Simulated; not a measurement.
# In2Te4Li2, a composed functional: a self-consistent calculation at fixed positions

Program: an electronic-structure code (development build), plane waves with its own PAW datasets. The cell is a known structure type with other elements put in, then strained and with its atoms displaced. It was generated, and needn't be a real material.

## Input

Lengths are in Å, energies in eV and positions fractional. Keys for the starting density, mixing and convergence are left out.

```yaml
crystal:
  lattice:
    - [-4.016452, 3.979723, 3.463722]
    - [4.008344, -4.005774, 3.484409]
    - [4.03923, 4.028552, -3.493757]
  atoms:
    - { symbol: In, position: [0.764142, 0.274511, 0.498426] }
    - { symbol: In, position: [0.237289, 0.750206, 0.508495] }
    - { symbol: Te, position: [0.673318, 0.175508, 0.826891] }
    - { symbol: Te, position: [0.166549, 0.317034, 0.496149] }
    - { symbol: Te, position: [0.325567, 0.82817, 0.155747] }
    - { symbol: Te, position: [0.83715, 0.686153, 0.526842] }
    - { symbol: Li, position: [0.256959, 0.253292, 0.002304] }
    - { symbol: Li, position: [0.727274, 0.734639, 0.997882] }
kpoints:
  mp_grid: { grid: [4, 4, 3], shift: [0.5, 0.0, 0.5] }
magnetization:
  spin_polarized: false
scf:
  occupations: { method: fermi_dirac, width: 0.0126 }
  lower_state_search: "off"
hamiltonian:
  pseudopotentials: { kind: paw }
  xc: { exchange: { slater: 0.83, rpw86: 0.17 }, correlation: lyp }
basis:
  ecutwfc: 420
```

## Result

- Free energy: -38515.9435 eV per cell, -4814.4929 eV per atom (its zero depends on the PAW datasets)
- Energy extrapolated to zero smearing: -38515.9435 eV per cell
- Valence electrons: 96
- k-points at the start of the run: 24
- Spin: not polarised

Electrons near each atom are the smooth valence density's integral over a sphere (radii in Å: In 1.40, Te 1.40, Li 1.40). The spheres may overlap, only waves up to 11 Å⁻¹ are summed, and the values aren't ionic charges.

| Atom | Electrons |
|---|---|
| In 1 | 11.86 |
| In 2 | 11.77 |
| Te 3 | 14.26 |
| Te 4 | 14.25 |
| Te 5 | 14.20 |
| Te 6 | 14.33 |
| Li 7 | 2.25 |
| Li 8 | 2.25 |

Long-wave Fourier components of the smooth valence density, as the integral over the cell of the density times exp(-iG·r), in electrons:

| h k l | d, Å | Re | Im |
|---|---|---|---|
| 0 0 1 | 5.693 | -29.9 | 3.16 |
| 1 -1 0 | 5.660 | -28.1 | -1.94 |
| 0 1 -1 | 5.268 | 1.00 | 1.59 |
| 1 0 -1 | 5.265 | -0.12 | -1.45 |
| 0 1 0 | 5.253 | -0.24 | 0.07 |
| 1 0 0 | 5.229 | 2.66 | -0.23 |
| 1 -1 -1 | 4.024 | -4.65 | 1.18 |
| 1 -1 1 | 4.004 | -0.96 | 1.01 |
| 1 1 -1 | 3.474 | 22.2 | 0.40 |
| 1 0 -2 | 3.206 | 28.6 | -1.11 |
| 0 1 -2 | 3.202 | -33.2 | 0.96 |
| 0 1 1 | 3.192 | 26.4 | 0.25 |
| 1 -2 0 | 3.189 | -27.6 | -0.26 |
| 1 -2 1 | 3.188 | 28.4 | -0.63 |

This state isn't known to be the ground state.
